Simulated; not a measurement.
# Se2CeRb, PBE: a self-consistent calculation at fixed positions

Program: an electronic-structure code (development build), plane waves with its own PAW datasets. The cell is disordered. It was generated, and needn't be a real material.

## Input

Lengths are in Å, energies in eV and positions fractional. Keys for the starting density, mixing and convergence are left out.

```yaml
crystal:
  lattice:
    - [4.872837, 0.63543, 0.018101]
    - [0.04582, 4.545772, -0.917454]
    - [0.309346, 0.478324, 5.906144]
  atoms:
    - { symbol: Se, position: [0.70479, 0.933602, 0.50001] }
    - { symbol: Se, position: [0.19487, 0.702404, 0.588521] }
    - { symbol: Ce, position: [0.679948, 0.526089, 0.880304] }
    - { symbol: Rb, position: [0.201098, 0.144316, 0.210818] }
kpoints:
  mp_grid: { grid: [4, 4, 3], shift: [0.5, 0.5, 0.0] }
magnetization:
  spin_polarized: false
scf:
  occupations: { method: fermi_dirac }
  lower_state_search: "off"
hamiltonian:
  pseudopotentials: { kind: paw }
  xc: pbe
basis:
  ecutwfc: 420
```

## Result

- Free energy: -20782.3578 eV per cell, -5195.5894 eV per atom (its zero depends on the PAW datasets)
- Energy extrapolated to zero smearing: -20782.1383 eV per cell
- Valence electrons: 53
- k-points at the start of the run: 24
- Spin: not polarised

Electrons near each atom are the smooth valence density's integral over a sphere (radii in Å: Se 1.40, Ce 1.40, Rb 1.40). The spheres may overlap, only waves up to 11 Å⁻¹ are summed, and the values aren't ionic charges.

| Atom | Electrons |
|---|---|
| Se 1 | 14.95 |
| Se 2 | 14.96 |
| Ce 3 | 9.30 |
| Rb 4 | 7.53 |

Long-wave Fourier components of the smooth valence density, as its integral over the cell times exp(-iG·r), in electrons:

| h k l | d, Å | Re | Im |
|---|---|---|---|
| 0 0 1 | 5.872 | -18.4 | 6.97 |
| 1 0 0 | 4.852 | -0.64 | 1.32 |
| 0 1 0 | 4.557 | 4.67 | 14.6 |
| 1 0 1 | 3.903 | -4.48 | -0.25 |
| 0 1 -1 | 3.846 | -0.85 | -5.84 |
| 1 0 -1 | 3.596 | 0.80 | 1.92 |
| 1 1 0 | 3.591 | 0.58 | 6.69 |
| 0 1 1 | 3.396 | -21.2 | -23.0 |
| 1 1 -1 | 3.119 | 3.81 | -26.5 |
| 1 -1 0 | 3.105 | -2.81 | 5.03 |
| 1 1 1 | 3.012 | -3.75 | -10.2 |
| 0 0 2 | 2.936 | 12.1 | -6.96 |
| 1 -1 1 | 2.919 | 11.8 | -20.8 |
| 0 1 -2 | 2.626 | -0.92 | 12.5 |

This state isn't known to be the ground state.
